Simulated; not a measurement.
# IrLa2In8, PBE: a self-consistent calculation at fixed positions

Program: an electronic-structure code (development build), plane waves with its own PAW datasets. The cell is strained, with displaced atoms. It was generated, and needn't be a real material.

## Input

Lengths are in Å, energies in eV and positions fractional. Keys for the starting density, mixing and convergence are left out.

```yaml
crystal:
  lattice:
    - [4.495159, 0.003286, -0.06804]
    - [0.003286, 4.602556, 0.075832]
    - [-0.178009, 0.198393, 11.795419]
  atoms:
    - { symbol: Ir, position: [0.001688, 0.006624, 0.50088] }
    - { symbol: La, position: [0.011921, 0.999974, 0.801431] }
    - { symbol: La, position: [0.005866, 0.991177, 0.195394] }
    - { symbol: In, position: [0.489657, 0.997887, 0.996139] }
    - { symbol: In, position: [0.995247, 0.48785, 0.001652] }
    - { symbol: In, position: [0.999756, 0.511389, 0.616272] }
    - { symbol: In, position: [0.505507, 0.009414, 0.616204] }
    - { symbol: In, position: [0.98731, 0.489373, 0.383205] }
    - { symbol: In, position: [0.503379, 0.993717, 0.385392] }
    - { symbol: In, position: [0.497478, 0.498752, 0.803232] }
    - { symbol: In, position: [0.482327, 0.496354, 0.195371] }
kpoints:
  mp_grid: { grid: [4, 4, 2], shift: [0.5, 0.5, 0.0] }
magnetization:
  spin_polarized: false
scf:
  occupations: { method: fermi_dirac }
  lower_state_search: "off"
hamiltonian:
  pseudopotentials: { kind: paw }
  xc: pbe
basis:
  ecutwfc: 420
```

## Result

- Free energy: -69221.2478 eV per cell, -6292.8407 eV per atom (its zero depends on the PAW datasets)
- Energy extrapolated to zero smearing: -69221.1714 eV per cell
- Valence electrons: 143
- k-points at the start of the run: 16
- Spin: not polarised

Electrons near each atom are the smooth valence density's integral over a sphere (radii in Å: Ir 1.40, La 1.40, In 1.40). The spheres may overlap, only waves up to 11 Å⁻¹ are summed, and the values aren't ionic charges.

| Atom | Electrons |
|---|---|
| Ir 1 | 16.30 |
| La 2 | 8.41 |
| La 3 | 8.40 |
| In 4 | 11.54 |
| In 5 | 11.53 |
| In 6 | 11.70 |
| In 7 | 11.75 |
| In 8 | 11.70 |
| In 9 | 11.73 |
| In 10 | 11.57 |
| In 11 | 11.57 |

Long-wave Fourier components of the smooth valence density, as its integral over the cell times exp(-iG·r), in electrons:

| h k l | d, Å | Re | Im |
|---|---|---|---|
| 0 0 1 | 11.787 | -13.7 | 0.43 |
| 0 0 2 | 5.893 | 11.6 | -0.29 |
| 0 1 0 | 4.601 | 7.37 | -1.27 |
| 1 0 0 | 4.494 | 7.13 | -1.17 |
| 0 1 1 | 4.335 | -15.5 | 0.59 |
| 1 0 -1 | 4.242 | -14.9 | -1.44 |
| 0 1 -1 | 4.238 | -15.2 | -0.47 |
| 1 0 1 | 4.157 | -15.2 | -2.18 |
| 0 0 3 | 3.929 | 1.66 | -0.03 |
| 0 1 2 | 3.687 | 17.9 | -0.67 |
| 1 0 -2 | 3.627 | 17.8 | 1.87 |
| 0 1 -2 | 3.569 | 16.8 | -1.47 |
| 1 0 2 | 3.522 | 15.8 | 0.19 |
| 1 1 0 | 3.218 | -12.5 | -1.04 |

This state isn't known to be the ground state.
